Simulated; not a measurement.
# Ce3Hg, PBE: a self-consistent calculation at fixed positions

Program: an electronic-structure code (development build), plane waves with its own PAW datasets. The cell is a known structure type with other elements put in, then strained and with its atoms displaced. It was generated, and needn't be a real material.

## Input

Lengths are in Å, energies in eV and positions fractional. Keys for the starting density, mixing and convergence are left out.

```yaml
crystal:
  lattice:
    - [4.928342, 0.003156, -0.004329]
    - [0.003156, 4.916727, 0.004537]
    - [-0.004329, 0.004537, 4.931575]
  atoms:
    - { symbol: Ce, position: [0.004173, 0.491747, 0.506034] }
    - { symbol: Ce, position: [0.496378, 0.987809, 0.502929] }
    - { symbol: Ce, position: [0.539041, 0.476696, 0.022023] }
    - { symbol: Hg, position: [0.038428, 0.929522, 0.953896] }
kpoints:
  mp_grid: { grid: [4, 4, 4], shift: [0.0, 0.5, 0.5] }
magnetization:
  spin_polarized: false
scf:
  occupations: { method: fermi_dirac }
  lower_state_search: "off"
hamiltonian:
  pseudopotentials: { kind: paw }
  xc: pbe
basis:
  ecutwfc: 420
```

## Result

- Free energy: -33540.5038 eV per cell, -8385.1259 eV per atom (its zero depends on the PAW datasets)
- Energy extrapolated to zero smearing: -33540.1834 eV per cell
- Valence electrons: 56
- k-points at the start of the run: 32
- Spin: not polarised

Electrons near each atom are the smooth valence density's integral over a sphere (radii in Å: Ce 1.40, Hg 1.40). The spheres may overlap, only waves up to 11 Å⁻¹ are summed, and the values aren't ionic charges.

| Atom | Electrons |
|---|---|
| Ce 1 | 9.43 |
| Ce 2 | 9.42 |
| Ce 3 | 9.42 |
| Hg 4 | 18.65 |

Long-wave Fourier components of the smooth valence density, as its integral over the cell times exp(-iG·r), in electrons:

| h k l | d, Å | Re | Im |
|---|---|---|---|
| 0 0 1 | 4.932 | 7.70 | 4.09 |
| 1 0 0 | 4.928 | 8.23 | -2.39 |
| 0 1 0 | 4.917 | 6.94 | 6.15 |
| 1 0 -1 | 3.489 | 6.43 | -6.34 |
| 0 1 1 | 3.485 | 4.76 | 9.08 |
| 1 1 0 | 3.483 | 8.06 | 1.52 |
| 1 0 1 | 3.483 | 8.76 | 3.19 |
| 0 1 -1 | 3.479 | 8.42 | 0.50 |
| 1 -1 0 | 3.478 | 4.80 | -10.3 |
| 1 -1 -1 | 2.846 | 18.9 | -11.2 |
| 1 1 1 | 2.845 | 22.7 | 4.92 |
| 1 1 -1 | 2.845 | 24.1 | -0.14 |
| 1 -1 1 | 2.839 | 22.6 | -7.40 |
| 0 0 2 | 2.466 | 17.5 | 4.48 |

This state isn't known to be the ground state.
